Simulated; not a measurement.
# Fe2O7K2Ba, r2SCAN: a self-consistent calculation at fixed positions

Program: an electronic-structure code (development build), plane waves with its own PAW datasets. The cell is a slab in vacuum. It was generated, and needn't be a real material.

## Input

Lengths are in Å, energies in eV and positions fractional. Keys for the starting density, mixing and convergence are left out.

```yaml
crystal:
  lattice:
    - [11.274925, 0.0, 0.0]
    - [-0.67619, -3.946586, 0.0]
    - [0.0, 0.0, 13.98944]
  atoms:
    - { symbol: Fe, position: [0.200071, 0.600426, 0.043087] }
    - { symbol: Fe, position: [0.827014, 0.416521, 0.096253] }
    - { symbol: O, position: [0.668319, 0.347682, 0.119366] }
    - { symbol: O, position: [0.365041, 0.687285, 0.019565] }
    - { symbol: O, position: [0.013164, 0.504918, 0.06774] }
    - { symbol: O, position: [0.879641, 0.435071, 0.234482] }
    - { symbol: O, position: [0.84493, 0.92421, 0.091834] }
    - { symbol: O, position: [0.213482, 0.604018, 0.186612] }
    - { symbol: O, position: [0.184379, 0.095608, 0.044602] }
    - { symbol: K, position: [0.670942, 0.842485, 0.264761] }
    - { symbol: K, position: [0.421299, 0.211451, 0.158708] }
    - { symbol: Ba, position: [0.046838, 0.029895, 0.2099] }
kpoints:
  mp_grid: { grid: [2, 5, 1], shift: [0.0, 0.5, 0.0] }
magnetization:
  spin_polarized: false
scf:
  occupations: { method: methfessel_paxton, width: 0.1305 }
  lower_state_search: "off"
hamiltonian:
  pseudopotentials: { kind: paw }
  xc: r2scan
basis:
  ecutwfc: 500
```

## Result

- Free energy: -21992.5987 eV per cell, -1832.7166 eV per atom (its zero depends on the PAW datasets)
- Energy extrapolated to zero smearing: -21992.5990 eV per cell
- Valence electrons: 102
- k-points at the start of the run: 6
- Spin: not polarised

Electrons near each atom are the smooth valence density's integral over a sphere (radii in Å: Fe 1.40, O 0.95, K 1.40, Ba 1.40). The spheres may overlap, only waves up to 11 Å⁻¹ are summed, and the values aren't ionic charges.

| Atom | Electrons |
|---|---|
| Fe 1 | 15.81 |
| Fe 2 | 15.96 |
| O 3 | 5.53 |
| O 4 | 5.43 |
| O 5 | 5.47 |
| O 6 | 5.51 |
| O 7 | 5.50 |
| O 8 | 5.51 |
| O 9 | 5.50 |
| K 10 | 7.80 |
| K 11 | 7.81 |
| Ba 12 | 7.36 |

Long-wave Fourier components of the smooth valence density, as its integral over the cell times exp(-iG·r), in electrons:

| h k l | d, Å | Re | Im |
|---|---|---|---|
| 0 0 1 | 13.989 | 64.0 | -61.5 |
| 1 0 0 | 11.113 | 19.8 | -2.26 |
| 1 0 1 | 8.702 | 21.9 | -21.6 |
| 1 0 -1 | 8.702 | 6.08 | 1.22 |
| 0 0 2 | 6.995 | 7.29 | -56.3 |
| 1 0 2 | 5.920 | 5.34 | -29.7 |
| 1 0 -2 | 5.920 | 2.83 | -3.97 |
| 2 0 0 | 5.556 | -22.4 | 3.74 |
| 2 0 1 | 5.164 | -16.4 | 14.7 |
| 2 0 -1 | 5.164 | -20.2 | -3.86 |
| 0 0 3 | 4.663 | -4.00 | -26.0 |
| 2 0 2 | 4.351 | -3.50 | 14.7 |
| 2 0 -2 | 4.351 | -19.9 | -10.0 |
| 1 0 3 | 4.300 | -0.71 | -21.3 |

This state isn't known to be the ground state.
